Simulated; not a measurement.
# ZnNiBr4, a composed functional: a self-consistent calculation at fixed positions

Program: an electronic-structure code (development build), plane waves with its own PAW datasets. The cell is a crystal's, with a point defect. It was generated, and needn't be a real material.

## Input

Lengths are in Å, energies in eV and positions fractional. Keys for the starting density, mixing and convergence are left out.

```yaml
crystal:
  lattice:
    - [5.649564, 3.262849, -0.213268]
    - [-1.858541, 3.220159, -0.073319]
    - [-0.127438, -2.359622, 6.378242]
  atoms:
    - { symbol: Zn, position: [0.006148, 0.005479, 0.978201] }
    - { symbol: Ni, position: [0.514082, 0.505831, 0.949406] }
    - { symbol: Br, position: [0.136114, 0.354024, 0.733046] }
    - { symbol: Br, position: [0.658094, 0.902121, 0.817781] }
    - { symbol: Br, position: [0.356435, 0.091528, 0.242579] }
    - { symbol: Br, position: [0.91987, 0.622243, 0.271741] }
kpoints:
  mp_grid: { grid: [3, 5, 3], shift: [0.0, 0.5, 0.0] }
magnetization:
  spin_polarized: false
scf:
  occupations: { method: fermi_dirac }
  lower_state_search: "off"
hamiltonian:
  pseudopotentials: { kind: paw }
  xc: { exchange: slater, correlation: lda }
basis:
  ecutwfc: 420
```

## Result

- Free energy: -19796.5935 eV per cell, -3299.4322 eV per atom (its zero depends on the PAW datasets)
- Energy extrapolated to zero smearing: -19796.4922 eV per cell
- Valence electrons: 58
- k-points at the start of the run: 23
- Spin: not polarised

Electrons near each atom are the smooth valence density's integral over a sphere (radii in Å: Zn 1.40, Ni 1.38, Br 1.40). The spheres may overlap, only waves up to 11 Å⁻¹ are summed, and the values aren't ionic charges.

| Atom | Electrons |
|---|---|
| Zn 1 | 11.25 |
| Ni 2 | 17.38 |
| Br 3 | 6.03 |
| Br 4 | 6.25 |
| Br 5 | 5.97 |
| Br 6 | 5.97 |

Long-wave Fourier components of the smooth valence density, as its integral over the cell times exp(-iG·r), in electrons:

| h k l | d, Å | Re | Im |
|---|---|---|---|
| 1 0 0 | 6.351 | -3.67 | -0.25 |
| 0 0 1 | 6.293 | 27.7 | 6.02 |
| 1 0 -1 | 5.098 | -5.32 | 6.65 |
| 1 0 1 | 4.028 | -8.35 | -1.56 |
| 0 1 -1 | 3.602 | -4.20 | 4.22 |
| 0 1 0 | 3.527 | -4.25 | -0.01 |
| 1 1 -1 | 3.215 | 21.6 | -7.65 |
| 1 -1 0 | 3.183 | 22.0 | -0.69 |
| 2 0 0 | 3.175 | 21.5 | -3.36 |
| 0 0 2 | 3.146 | 8.34 | 12.7 |
| 2 0 -1 | 3.142 | 8.63 | -7.00 |
| 1 0 -2 | 3.121 | -0.74 | 8.87 |
| 1 -1 1 | 3.058 | 10.4 | 7.72 |
| 1 1 0 | 2.993 | 11.0 | -1.62 |

This state isn't known to be the ground state.
